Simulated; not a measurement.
# Mn2Br6Cs2, PBE: a self-consistent calculation at fixed positions

Program: an electronic-structure code (development build), plane waves with its own PAW datasets. The cell is strained, with displaced atoms. It was generated, and needn't be a real material.

## Input

Lengths are in Å, energies in eV and positions fractional. Keys for the starting density, mixing and convergence are left out.

```yaml
crystal:
  lattice:
    - [3.770296, 6.532624, -0.022573]
    - [-3.580334, 6.422949, -0.033706]
    - [0.009526, -0.027805, 6.366946]
  atoms:
    - { symbol: Mn, position: [0.007569, 0.993247, 0.007571] }
    - { symbol: Mn, position: [0.006759, 0.997577, 0.513031] }
    - { symbol: Br, position: [0.150952, 0.155049, 0.256556] }
    - { symbol: Br, position: [0.837556, 0.313221, 0.763845] }
    - { symbol: Br, position: [0.70447, 0.161747, 0.251375] }
    - { symbol: Br, position: [0.838567, 0.849598, 0.750032] }
    - { symbol: Br, position: [0.146642, 0.692814, 0.259741] }
    - { symbol: Br, position: [0.306229, 0.843626, 0.740801] }
    - { symbol: Cs, position: [0.331376, 0.326449, 0.755839] }
    - { symbol: Cs, position: [0.672758, 0.664972, 0.2445] }
kpoints:
  mp_grid: { grid: [3, 3, 3], shift: [0.0, 0.5, 0.0] }
magnetization:
  spin_polarized: false
scf:
  occupations: { method: methfessel_paxton, width: 0.0175 }
  lower_state_search: "off"
hamiltonian:
  pseudopotentials: { kind: paw }
  xc: pbe
basis:
  ecutwfc: 420
```

## Result

- Free energy: -35846.2637 eV per cell, -3584.6264 eV per atom (its zero depends on the PAW datasets)
- Energy extrapolated to zero smearing: -35846.2638 eV per cell
- Valence electrons: 90
- k-points at the start of the run: 14
- Spin: not polarised

Electrons near each atom are the smooth valence density's integral over a sphere (radii in Å: Mn 1.40, Br 1.40, Cs 1.40). The spheres may overlap, only waves up to 11 Å⁻¹ are summed, and the values aren't ionic charges.

| Atom | Electrons |
|---|---|
| Mn 1 | 14.39 |
| Mn 2 | 14.44 |
| Br 3 | 6.13 |
| Br 4 | 6.12 |
| Br 5 | 6.13 |
| Br 6 | 6.11 |
| Br 7 | 6.14 |
| Br 8 | 6.15 |
| Cs 9 | 6.68 |
| Cs 10 | 6.68 |

Long-wave Fourier components of the smooth valence density, as the integral over the cell of the density times exp(-iG·r), in electrons:

| h k l | d, Å | Re | Im |
|---|---|---|---|
| 1 1 0 | 6.476 | 29.6 | -0.79 |
| 1 0 0 | 6.474 | 30.2 | -0.46 |
| 0 0 1 | 6.367 | 0.04 | 0.45 |
| 0 1 0 | 6.311 | 29.2 | 0.48 |
| 1 1 -1 | 4.560 | 2.35 | 0.09 |
| 1 0 -1 | 4.543 | -2.74 | 1.53 |
| 1 0 1 | 4.536 | 2.50 | 0.26 |
| 1 1 1 | 4.520 | -2.73 | 0.07 |
| 0 1 -1 | 4.498 | -2.78 | -1.12 |
| 0 1 1 | 4.467 | 1.75 | 0.39 |
| 2 1 0 | 3.771 | 24.5 | -0.58 |
| 1 2 0 | 3.675 | 23.8 | 0.01 |
| 1 -1 0 | 3.674 | 23.9 | -2.09 |
| 2 1 -1 | 3.253 | 0.19 | 0.17 |

This state isn't known to be the ground state. Spin polarisation was switched off, and a magnetic state may lie much lower.
